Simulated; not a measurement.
# Si4Se8, PBE: a self-consistent calculation at fixed positions

Program: an electronic-structure code (development build), plane waves with its own PAW datasets. The cell is a slab in vacuum. It was generated, and needn't be a real material.

## Input

Lengths are in Å, energies in eV and positions fractional. Keys for the starting density, mixing and convergence are left out.

```yaml
crystal:
  lattice:
    - [6.039956, 0.0, 0.0]
    - [-3.103842, -5.731576, 0.0]
    - [0.0, 0.0, 24.6974745]
  atoms:
    - { symbol: Si, position: [0.248067, 0.108532, 0.33730087] }
    - { symbol: Si, position: [0.894716, 0.531374, 0.55059259] }
    - { symbol: Si, position: [0.625243, 0.007731, 0.33683663] }
    - { symbol: Si, position: [0.383722, 0.527711, 0.55118301] }
    - { symbol: Se, position: [0.060124, 0.357374, 0.31570295] }
    - { symbol: Se, position: [0.817006, 0.783805, 0.52655671] }
    - { symbol: Se, position: [0.771793, 0.831916, 0.3630421] }
    - { symbol: Se, position: [0.510773, 0.231128, 0.56895779] }
    - { symbol: Se, position: [0.477781, 0.134632, 0.40178389] }
    - { symbol: Se, position: [0.14817, 0.572656, 0.62141957] }
    - { symbol: Se, position: [0.123889, 0.478291, 0.47373239] }
    - { symbol: Se, position: [0.791558, 0.876529, 0.68429705] }
kpoints:
  mp_grid: { grid: [4, 3, 1], shift: [0.5, 0.5, 0.0] }
magnetization:
  spin_polarized: false
scf:
  occupations: { method: fermi_dirac }
hamiltonian:
  pseudopotentials: { kind: paw }
  xc: pbe
basis:
  ecutwfc: 420
efield:
  axis: 3
  dipole_correction: true
```

## Result

- Free energy: -46291.5651 eV per cell, -3857.6304 eV per atom (its zero depends on the PAW datasets)
- Energy extrapolated to zero smearing: -46291.3753 eV per cell
- Valence electrons: 144
- k-points at the start of the run: 6
- Spin: not polarised

Electrons near each atom are the smooth valence density's integral over a sphere (radii in Å: Si 1.40, Se 1.40). The spheres may overlap, only waves up to 11 Å⁻¹ are summed, and the values aren't ionic charges.

| Atom | Electrons |
|---|---|
| Si 1 | 3.45 |
| Si 2 | 4.09 |
| Si 3 | 4.24 |
| Si 4 | 3.32 |
| Se 5 | 14.90 |
| Se 6 | 15.30 |
| Se 7 | 15.39 |
| Se 8 | 15.05 |
| Se 9 | 15.35 |
| Se 10 | 15.05 |
| Se 11 | 14.96 |
| Se 12 | 14.51 |

Long-wave Fourier components of the smooth valence density, as its integral over the cell times exp(-iG·r), in electrons:

| h k l | d, Å | Re | Im |
|---|---|---|---|
| 0 0 1 | 24.698 | -105 | -7.76 |
| 0 0 2 | 12.349 | 24.4 | 4.75 |
| 0 0 3 | 8.232 | 27.6 | 8.37 |
| 0 0 4 | 6.174 | -22.9 | -21.0 |
| 0 1 0 | 5.732 | -4.92 | 3.76 |
| 0 1 1 | 5.583 | -10.4 | -6.65 |
| 0 1 -1 | 5.583 | 27.0 | 1.88 |
| 1 -1 0 | 5.376 | 2.95 | 14.6 |
| 1 0 0 | 5.311 | 13.0 | 12.0 |
| 1 -1 1 | 5.253 | 7.51 | 1.40 |
| 1 -1 -1 | 5.253 | -5.29 | -5.80 |
| 0 1 2 | 5.199 | 0.99 | 13.9 |
| 0 1 -2 | 5.199 | -30.1 | -14.9 |
| 1 0 1 | 5.192 | -9.27 | -7.28 |

This state isn't known to be the ground state.
